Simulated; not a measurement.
# Cs2FeF6Na, PBE +U: a self-consistent calculation at fixed positions

Program: an electronic-structure code (development build), plane waves with its own PAW datasets. The cell is strained, with displaced atoms. It was generated, and needn't be a real material.

## Input

Lengths are in Å, energies in eV and positions fractional. Keys for the starting density, mixing and convergence are left out.

```yaml
crystal:
  lattice:
    - [0.053947, 4.289046, 4.368807]
    - [4.421218, -0.031582, 4.454336]
    - [4.512215, 4.465572, -0.122579]
  atoms:
    - { symbol: Cs, position: [0.208124, 0.29808, 0.225953] }
    - { symbol: Cs, position: [0.75498, 0.688578, 0.79286] }
    - { symbol: Fe, position: [0.954637, 0.987521, 0.044735] }
    - { symbol: F, position: [0.790903, 0.237429, 0.20596] }
    - { symbol: F, position: [0.227216, 0.758836, 0.231218] }
    - { symbol: F, position: [0.209347, 0.8026, 0.786239] }
    - { symbol: F, position: [0.78081, 0.227254, 0.805637] }
    - { symbol: F, position: [0.231023, 0.212507, 0.818718] }
    - { symbol: F, position: [0.824571, 0.765689, 0.219359] }
    - { symbol: Na, position: [0.514388, 0.526718, 0.491268] }
kpoints:
  mp_grid: { grid: [4, 4, 4], shift: [0.0, 0.0, 0.5] }
magnetization:
  spin_polarized: true
scf:
  occupations: { method: gaussian, width: 0.0657 }
hamiltonian:
  pseudopotentials: { kind: paw }
  xc: pbe
  hubbard:
    projectors: all-electron-ortho-atomic
    sites: [{ species: Fe, l: d, u_eff: 4.33 }]
basis:
  ecutwfc: 420
```

## Result

- Free energy: -22164.2372 eV per cell, -2216.4237 eV per atom (its zero depends on the PAW datasets)
- Energy extrapolated to zero smearing: -22164.2372 eV per cell
- Valence electrons: 85
- k-points at the start of the run: 32
- Spin: collinear
- Total spin moment of the cell: about 5.0 μB

Electrons near each atom are the smooth valence density's integral over a sphere (radii in Å: Cs 1.40, Fe 1.40, F 0.96, Na 1.40). The spheres may overlap, only waves up to 11 Å⁻¹ are summed, and the values aren't ionic charges. The spin moments are the program's own, from other spheres that don't overlap.

| Atom | Electrons | Spin moment, μB |
|---|---|---|
| Cs 1 | 6.73 | 0.00 |
| Cs 2 | 6.72 | 0.00 |
| Fe 3 | 17.00 | 3.57 |
| F 4 | 6.75 | 0.10 |
| F 5 | 6.71 | 0.08 |
| F 6 | 6.70 | 0.08 |
| F 7 | 6.74 | 0.11 |
| F 8 | 6.68 | 0.04 |
| F 9 | 6.91 | 0.15 |
| Na 10 | 8.19 | 0.00 |

Eigenvalues of the Hubbard occupation matrices (spin up; spin down):

- Fe 3 3d: 0.99 0.99 0.99 0.99 1.00; 0.09 0.11 0.12 0.21 0.22

Long-wave Fourier components of the smooth valence density, as the integral over the cell of the density times exp(-iG·r), in electrons:

| h k l | d, Å | Re | Im |
|---|---|---|---|
| 0 0 1 | 5.271 | 18.2 | -4.95 |
| 0 1 0 | 5.128 | 8.05 | 1.97 |
| 1 1 1 | 5.081 | 14.1 | 1.40 |
| 1 0 0 | 4.997 | 16.2 | 3.70 |
| 1 1 0 | 4.469 | 23.3 | 0.91 |
| 0 1 1 | 4.438 | 23.6 | -3.66 |
| 1 0 1 | 4.388 | 24.0 | -2.51 |
| 0 1 -1 | 3.207 | 13.8 | -2.25 |
| 1 1 2 | 3.172 | 15.2 | -3.95 |
| 1 0 -1 | 3.160 | 14.9 | 8.06 |
| 1 2 1 | 3.138 | 13.9 | 3.66 |
| 1 -1 0 | 3.071 | 13.2 | 0.05 |
| 2 1 1 | 3.060 | 14.8 | 7.41 |
| 1 1 -1 | 2.738 | -2.07 | 7.62 |

This state isn't known to be the ground state.
